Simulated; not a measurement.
# O7Be4Te, a composed functional: a self-consistent calculation at fixed positions

Program: an electronic-structure code (development build), plane waves with its own PAW datasets. The cell is a slab in vacuum. It was generated, and needn't be a real material.

## Input

Lengths are in Å, energies in eV and positions fractional. Keys for the starting density, mixing and convergence are left out.

```yaml
crystal:
  lattice:
    - [5.364379, 0.0, 0.0]
    - [2.678609, 4.659244, 0.0]
    - [0.0, 0.0, 14.380596]
  atoms:
    - { symbol: O, position: [0.766968, 0.77926, 0.012987] }
    - { symbol: O, position: [0.921247, 0.442549, 0.177208] }
    - { symbol: O, position: [0.753223, 0.306562, 0.014222] }
    - { symbol: O, position: [0.287254, 0.76349, 0.019279] }
    - { symbol: O, position: [0.429068, 0.930207, 0.175388] }
    - { symbol: O, position: [0.930686, 0.934215, 0.176676] }
    - { symbol: O, position: [0.285566, 0.238384, 0.014083] }
    - { symbol: Be, position: [0.9493, 0.932052, 0.293098] }
    - { symbol: Be, position: [0.438093, 0.917227, 0.285343] }
    - { symbol: Be, position: [0.782157, 0.77209, 0.121224] }
    - { symbol: Be, position: [0.956598, 0.422574, 0.287431] }
    - { symbol: Te, position: [0.10869, 0.13116, 0.093533] }
kpoints:
  mp_grid: { grid: [4, 4, 1], shift: [0.5, 0.5, 0.0] }
magnetization:
  spin_polarized: false
scf:
  occupations: { method: fermi_dirac }
  lower_state_search: "off"
hamiltonian:
  pseudopotentials: { kind: paw }
  xc: { exchange: pbe, correlation: none }
basis:
  ecutwfc: 420
```

## Result

- Free energy: -11166.1505 eV per cell, -930.5125 eV per atom (its zero depends on the PAW datasets)
- Energy extrapolated to zero smearing: -11166.0037 eV per cell
- Valence electrons: 66
- k-points at the start of the run: 8
- Spin: not polarised

Electrons near each atom are the smooth valence density's integral over a sphere (radii in Å: O 0.95, Be 1.31, Te 1.40). The spheres may overlap, only waves up to 11 Å⁻¹ are summed, and the values aren't ionic charges.

| Atom | Electrons |
|---|---|
| O 1 | 5.32 |
| O 2 | 5.87 |
| O 3 | 5.34 |
| O 4 | 5.33 |
| O 5 | 5.85 |
| O 6 | 5.75 |
| O 7 | 5.60 |
| Be 8 | 1.87 |
| Be 9 | 2.19 |
| Be 10 | 3.90 |
| Be 11 | 2.14 |
| Te 12 | 15.31 |

Long-wave Fourier components of the smooth valence density, as the integral over the cell of the density times exp(-iG·r), in electrons:

| h k l | d, Å | Re | Im |
|---|---|---|---|
| 0 0 1 | 14.381 | 44.5 | -33.2 |
| 0 0 2 | 7.190 | 13.6 | -30.2 |
| 0 0 3 | 4.793 | 3.45 | -13.3 |
| 0 1 0 | 4.659 | 14.1 | -4.50 |
| 1 0 0 | 4.651 | 13.6 | -3.62 |
| 1 1 0 | 4.647 | -4.65 | -17.9 |
| 0 1 1 | 4.432 | 7.29 | -14.9 |
| 0 1 -1 | 4.432 | 9.77 | 4.38 |
| 1 0 1 | 4.425 | 6.48 | -14.4 |
| 1 0 -1 | 4.425 | 8.87 | 5.98 |
| 1 1 1 | 4.422 | -12.7 | -8.69 |
| 1 1 -1 | 4.422 | 9.18 | -15.9 |
| 0 1 2 | 3.910 | -5.18 | -14.9 |
| 0 1 -2 | 3.910 | 4.06 | 5.47 |

This state isn't known to be the ground state.
